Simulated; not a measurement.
# Mn4Al4F20, a composed functional: a self-consistent calculation at fixed positions

Program: an electronic-structure code (development build), plane waves with its own PAW datasets. The cell is a slab in vacuum. It was generated, and needn't be a real material.

## Input

Lengths are in Å, energies in eV and positions fractional. Keys for the starting density, mixing and convergence are left out.

```yaml
crystal:
  lattice:
    - [3.622167, 0.0, 0.0]
    - [1.405246, 4.824442, 0.0]
    - [0.0, 0.0, 29.830196]
  atoms:
    - { symbol: Mn, position: [0.442222, 0.986245, 0.061394] }
    - { symbol: Mn, position: [0.292353, 0.942705, 0.390336] }
    - { symbol: Mn, position: [0.342077, 0.985182, 0.223141] }
    - { symbol: Mn, position: [0.196979, 0.948146, 0.555048] }
    - { symbol: Al, position: [0.072566, 0.553315, 0.304479] }
    - { symbol: Al, position: [0.901215, 0.509247, 0.639378] }
    - { symbol: Al, position: [0.700677, 0.397804, 0.146807] }
    - { symbol: Al, position: [0.54973, 0.364827, 0.470819] }
    - { symbol: F, position: [0.323332, 0.350351, 0.028693] }
    - { symbol: F, position: [0.154239, 0.296263, 0.348351] }
    - { symbol: F, position: [0.541761, 0.656736, 0.186746] }
    - { symbol: F, position: [0.415516, 0.604174, 0.519896] }
    - { symbol: F, position: [0.633693, 0.649611, 0.102245] }
    - { symbol: F, position: [0.425163, 0.643059, 0.427557] }
    - { symbol: F, position: [0.210562, 0.298342, 0.269079] }
    - { symbol: F, position: [0.003541, 0.240527, 0.595309] }
    - { symbol: F, position: [0.100589, 0.832409, 0.019831] }
    - { symbol: F, position: [0.879067, 0.81964, 0.351446] }
    - { symbol: F, position: [0.846101, 0.13849, 0.183192] }
    - { symbol: F, position: [0.609734, 0.112608, 0.506068] }
    - { symbol: F, position: [0.837502, 0.112093, 0.109013] }
    - { symbol: F, position: [0.719579, 0.11093, 0.418977] }
    - { symbol: F, position: [0.972848, 0.796764, 0.260337] }
    - { symbol: F, position: [0.737304, 0.764566, 0.590588] }
    - { symbol: F, position: [0.536648, 0.60736, 0.308081] }
    - { symbol: F, position: [0.355279, 0.546115, 0.631227] }
    - { symbol: F, position: [0.279646, 0.353696, 0.144642] }
    - { symbol: F, position: [0.055754, 0.328781, 0.472734] }
kpoints:
  mp_grid: { grid: [5, 4, 1], shift: [0.5, 0.0, 0.0] }
magnetization:
  spin_polarized: false
scf:
  occupations: { method: fermi_dirac, width: 0.0164 }
  lower_state_search: "off"
hamiltonian:
  pseudopotentials: { kind: paw }
  xc:
    exchange: { pbe: { weight: 1.0, kappa: 0.673, mu: 0.1144 } }
    correlation: { pbe: { weight: 1.0, beta: 0.0456 } }
basis:
  ecutwfc: 420
```

## Result

- Free energy: -33539.1770 eV per cell, -1197.8277 eV per atom (its zero depends on the PAW datasets)
- Energy extrapolated to zero smearing: -33539.1238 eV per cell
- Valence electrons: 212
- k-points at the start of the run: 11
- Spin: not polarised

Electrons near each atom are the smooth valence density's integral over a sphere (radii in Å: Mn 1.40, Al 1.40, F 0.96). The spheres may overlap, only waves up to 11 Å⁻¹ are summed, and the values aren't ionic charges.

| Atom | Electrons |
|---|---|
| Mn 1 | 13.95 |
| Mn 2 | 14.43 |
| Mn 3 | 14.19 |
| Mn 4 | 14.26 |
| Al 5 | 5.16 |
| Al 6 | 3.21 |
| Al 7 | 5.96 |
| Al 8 | 4.74 |
| F 9 | 6.52 |
| F 10 | 6.73 |
| F 11 | 6.78 |
| F 12 | 6.73 |
| F 13 | 6.73 |
| F 14 | 6.77 |
| F 15 | 6.81 |
| F 16 | 6.75 |
| F 17 | 6.52 |
| F 18 | 6.69 |
| F 19 | 6.78 |
| F 20 | 6.79 |
| F 21 | 6.73 |
| F 22 | 6.69 |
| F 23 | 6.73 |
| F 24 | 6.68 |
| F 25 | 6.80 |
| F 26 | 6.77 |
| F 27 | 6.84 |
| F 28 | 6.80 |

Long-wave Fourier components of the smooth valence density, as its integral over the cell times exp(-iG·r), in electrons:

| h k l | d, Å | Re | Im |
|---|---|---|---|
| 0 0 1 | 29.830 | -40.0 | -82.6 |
| 0 0 2 | 14.915 | 25.4 | -34.9 |
| 0 0 3 | 9.943 | -4.35 | -0.95 |
| 0 0 4 | 7.457 | -9.03 | -25.4 |
| 0 0 5 | 5.966 | 22.6 | -7.19 |
| 0 0 6 | 4.972 | -16.8 | -23.0 |
| 0 1 0 | 4.824 | 29.3 | 6.51 |
| 0 1 1 | 4.763 | 0.39 | -22.4 |
| 0 1 -1 | 4.763 | -0.26 | 12.8 |
| 0 1 2 | 4.590 | 7.26 | -4.32 |
| 0 1 -2 | 4.590 | 14.2 | -1.26 |
| 0 1 3 | 4.340 | -14.0 | 8.46 |
| 0 1 -3 | 4.340 | 2.71 | 19.5 |
| 0 0 7 | 4.261 | -5.49 | -2.53 |

This state isn't known to be the ground state.
